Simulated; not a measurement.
# S4Nb2Na2, r2SCAN: a self-consistent calculation at fixed positions

Program: an electronic-structure code (development build), plane waves with its own PAW datasets. The cell is a known structure type with other elements put in, at an estimated volume. It was generated, and needn't be a real material.

## Input

Lengths are in Å, energies in eV and positions fractional. Keys for the starting density, mixing and convergence are left out.

```yaml
crystal:
  lattice:
    - [1.681806, 2.912969, 0.0]
    - [-1.681806, 2.912969, 0.0]
    - [0.0, 0.0, 14.869179]
  atoms:
    - { symbol: S, position: [0.3333, 0.3334, 0.141] }
    - { symbol: S, position: [0.6666, 0.6667, 0.641] }
    - { symbol: S, position: [0.3333, 0.3334, 0.359] }
    - { symbol: S, position: [0.6667, 0.6667, 0.859] }
    - { symbol: Nb, position: [0.0, 0.0, 0.25] }
    - { symbol: Nb, position: [0.0, 0.0, 0.75] }
    - { symbol: Na, position: [0.0, 0.0, 0.0] }
    - { symbol: Na, position: [0.0, 0.0, 0.5] }
kpoints:
  mp_grid: { grid: [6, 6, 2], shift: [0.0, 0.0, 0.0] }
magnetization:
  spin_polarized: false
scf:
  occupations: { method: fermi_dirac, width: 0.1173 }
  lower_state_search: "off"
hamiltonian:
  pseudopotentials: { kind: paw }
  xc: r2scan
basis:
  ecutwfc: 500
```

## Result

- Free energy: -15739.0198 eV per cell, -1967.3775 eV per atom (its zero depends on the PAW datasets)
- Energy extrapolated to zero smearing: -15739.0160 eV per cell
- Valence electrons: 68
- k-points at the start of the run: 26
- Spin: not polarised

Electrons near each atom are the smooth valence density's integral over a sphere (radii in Å: S 1.32, Nb 1.40, Na 1.40). The spheres may overlap, only waves up to 11 Å⁻¹ are summed, and the values aren't ionic charges.

| Atom | Electrons |
|---|---|
| S 1 | 5.51 |
| S 2 | 5.51 |
| S 3 | 5.51 |
| S 4 | 5.51 |
| Nb 5 | 11.34 |
| Nb 6 | 11.34 |
| Na 7 | 8.31 |
| Na 8 | 8.31 |

Long-wave Fourier components of the smooth valence density, as its integral over the cell times exp(-iG·r), in electrons:

| h k l | d, Å | Re | Im |
|---|---|---|---|
| 0 0 2 | 7.435 | -10.5 | 0.00 |
| 0 0 4 | 3.717 | 17.6 | 0.00 |
| 0 1 0 | 2.913 | 21.2 | 0.00 |
| 1 0 0 | 2.913 | 21.2 | 0.00 |
| 1 1 0 | 2.913 | 21.2 | 0.00 |
| 0 1 1 | 2.859 | -6.46 | 0.00 |
| 0 1 -1 | 2.859 | 6.46 | 0.00 |
| 1 1 1 | 2.859 | 6.46 | 0.00 |
| 1 1 -1 | 2.859 | -6.46 | 0.00 |
| 1 0 1 | 2.859 | -6.46 | 0.00 |
| 1 0 -1 | 2.859 | 6.46 | 0.00 |
| 0 1 2 | 2.712 | 1.73 | 0.00 |
| 0 1 -2 | 2.712 | 1.73 | 0.00 |
| 1 0 2 | 2.712 | 1.73 | 0.00 |

This state isn't known to be the ground state.
